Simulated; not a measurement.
# ZnN2Cl2, a composed functional: a self-consistent calculation at fixed positions

Program: an electronic-structure code (development build), plane waves with its own PAW datasets. The cell is a known structure type with other elements put in, then strained and with its atoms displaced. It was generated, and needn't be a real material.

## Input

Lengths are in Å, energies in eV and positions fractional. Keys for the starting density, mixing and convergence are left out.

```yaml
crystal:
  lattice:
    - [3.919817, 3.906208, -0.055569]
    - [3.855612, -3.842861, -0.138114]
    - [0.093769, -0.039429, -3.813315]
  atoms:
    - { symbol: Zn, position: [0.99557, 0.006388, 0.993458] }
    - { symbol: "N", position: [0.245399, 0.754584, 0.006583] }
    - { symbol: "N", position: [0.748077, 0.257377, 0.996167] }
    - { symbol: Cl, position: [0.231105, 0.221018, 0.509973] }
    - { symbol: Cl, position: [0.781103, 0.77775, 0.50517] }
kpoints:
  mp_grid: { grid: [3, 4, 5], shift: [0.0, 0.5, 0.5] }
magnetization:
  spin_polarized: false
scf:
  occupations: { method: fermi_dirac }
  lower_state_search: "off"
hamiltonian:
  pseudopotentials: { kind: paw }
  xc: { exchange: r2scan, correlation: pbe }
basis:
  ecutwfc: 500
```

## Result

- Free energy: -6250.7509 eV per cell, -1250.1502 eV per atom (its zero depends on the PAW datasets)
- Energy extrapolated to zero smearing: -6250.5434 eV per cell
- Valence electrons: 36
- k-points at the start of the run: 30
- Spin: not polarised

Electrons near each atom are the smooth valence density's integral over a sphere (radii in Å: Zn 1.40, N 1.02, Cl 1.28). The spheres may overlap, only waves up to 11 Å⁻¹ are summed, and the values aren't ionic charges.

| Atom | Electrons |
|---|---|
| Zn 1 | 11.58 |
| N 2 | 4.18 |
| N 3 | 4.19 |
| Cl 4 | 6.06 |
| Cl 5 | 6.07 |

Long-wave Fourier components of the smooth valence density, as its integral over the cell times exp(-iG·r), in electrons:

| h k l | d, Å | Re | Im |
|---|---|---|---|
| 1 0 0 | 5.533 | 12.2 | 0.22 |
| 0 1 0 | 5.439 | 12.2 | -0.41 |
| 1 1 0 | 3.884 | 8.32 | 0.05 |
| 1 -1 0 | 3.873 | 11.0 | -0.19 |
| 0 0 1 | 3.809 | 7.76 | 0.76 |
| 0 1 1 | 3.196 | 7.51 | 0.04 |
| 1 0 1 | 3.167 | 7.30 | 0.68 |
| 1 0 -1 | 3.109 | 7.43 | -0.12 |
| 0 1 -1 | 3.049 | 6.67 | -0.73 |
| 1 1 1 | 2.790 | 19.8 | -0.40 |
| 2 0 0 | 2.767 | -3.47 | 0.64 |
| 1 -1 -1 | 2.746 | -3.80 | -0.21 |
| 0 2 0 | 2.719 | -3.24 | -0.25 |
| 1 -1 1 | 2.687 | -3.60 | 1.10 |

This state isn't known to be the ground state.
